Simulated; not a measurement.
# Sb3CuHf2, PBE with spin-orbit coupling: a self-consistent calculation at fixed positions

Program: an electronic-structure code (development build), plane waves with its own PAW datasets. The cell is strained, with displaced atoms. It was generated, and needn't be a real material.

## Input

Lengths are in Å, energies in eV and positions fractional. Keys for the starting density, mixing and convergence are left out.

```yaml
crystal:
  lattice:
    - [4.011766, 0.048811, 0.029789]
    - [0.048811, 3.898697, -0.020851]
    - [0.065286, -0.045698, 8.475673]
  atoms:
    - { symbol: Sb, position: [0.396823, 0.604857, 0.978923] }
    - { symbol: Cu, position: [0.984642, 0.003314, 0.994954], spin: 1, spin_axis: [0.9999, 0.01217, 0.00742] }
    - { symbol: Hf, position: [0.956712, 0.498617, 0.721792] }
    - { symbol: Hf, position: [0.515526, 0.054299, 0.234241] }
    - { symbol: Sb, position: [0.037671, 0.548395, 0.367926] }
    - { symbol: Sb, position: [0.387175, 0.0283, 0.61744] }
kpoints:
  mp_grid: { grid: [5, 5, 2], shift: [0.5, 0.5, 0.5] }
magnetization:
  noncollinear: true
  spin_orbit: true
scf:
  occupations: { method: cold, width: 0.0247 }
hamiltonian:
  pseudopotentials: { kind: paw_fr }
  xc: pbe
basis:
  ecutwfc: 420
```

## Result

- Free energy: -57566.7699 eV per cell, -9594.4617 eV per atom (its zero depends on the PAW datasets)
- Energy extrapolated to zero smearing: -57566.7697 eV per cell
- Valence electrons: 116
- k-points at the start of the run: 50
- Spin: spinor wavefunctions, with every site's spin moment under 0.01 μB

Electrons near each atom are the smooth valence density's integral over a sphere (radii in Å: Sb 1.40, Cu 1.40, Hf 1.40). The spheres may overlap, only waves up to 11 Å⁻¹ are summed, and the values aren't ionic charges.

| Atom | Electrons |
|---|---|
| Sb 1 | 13.38 |
| Cu 2 | 18.74 |
| Hf 3 | 24.01 |
| Hf 4 | 23.89 |
| Sb 5 | 13.22 |
| Sb 6 | 13.30 |

Long-wave Fourier components of the smooth valence density, as its integral over the cell times exp(-iG·r), in electrons:

| h k l | d, Å | Re | Im |
|---|---|---|---|
| 0 0 1 | 8.475 | 10.5 | 1.23 |
| 0 0 2 | 4.237 | -12.6 | -7.36 |
| 1 0 0 | 4.011 | 9.15 | -7.28 |
| 0 1 0 | 3.898 | 6.71 | 0.66 |
| 1 0 1 | 3.647 | 1.59 | 25.6 |
| 1 0 -1 | 3.604 | 1.10 | -23.1 |
| 0 1 -1 | 3.556 | 15.6 | 28.1 |
| 0 1 1 | 3.526 | 8.42 | -19.0 |
| 1 0 2 | 2.935 | 7.00 | 1.85 |
| 1 0 -2 | 2.891 | 7.85 | -21.4 |
| 0 1 -2 | 2.885 | 16.1 | 24.9 |
| 0 1 2 | 2.853 | 2.91 | -4.59 |
| 1 1 0 | 2.830 | -23.1 | 3.52 |
| 0 0 3 | 2.825 | 37.3 | 7.82 |

This state isn't known to be the ground state.
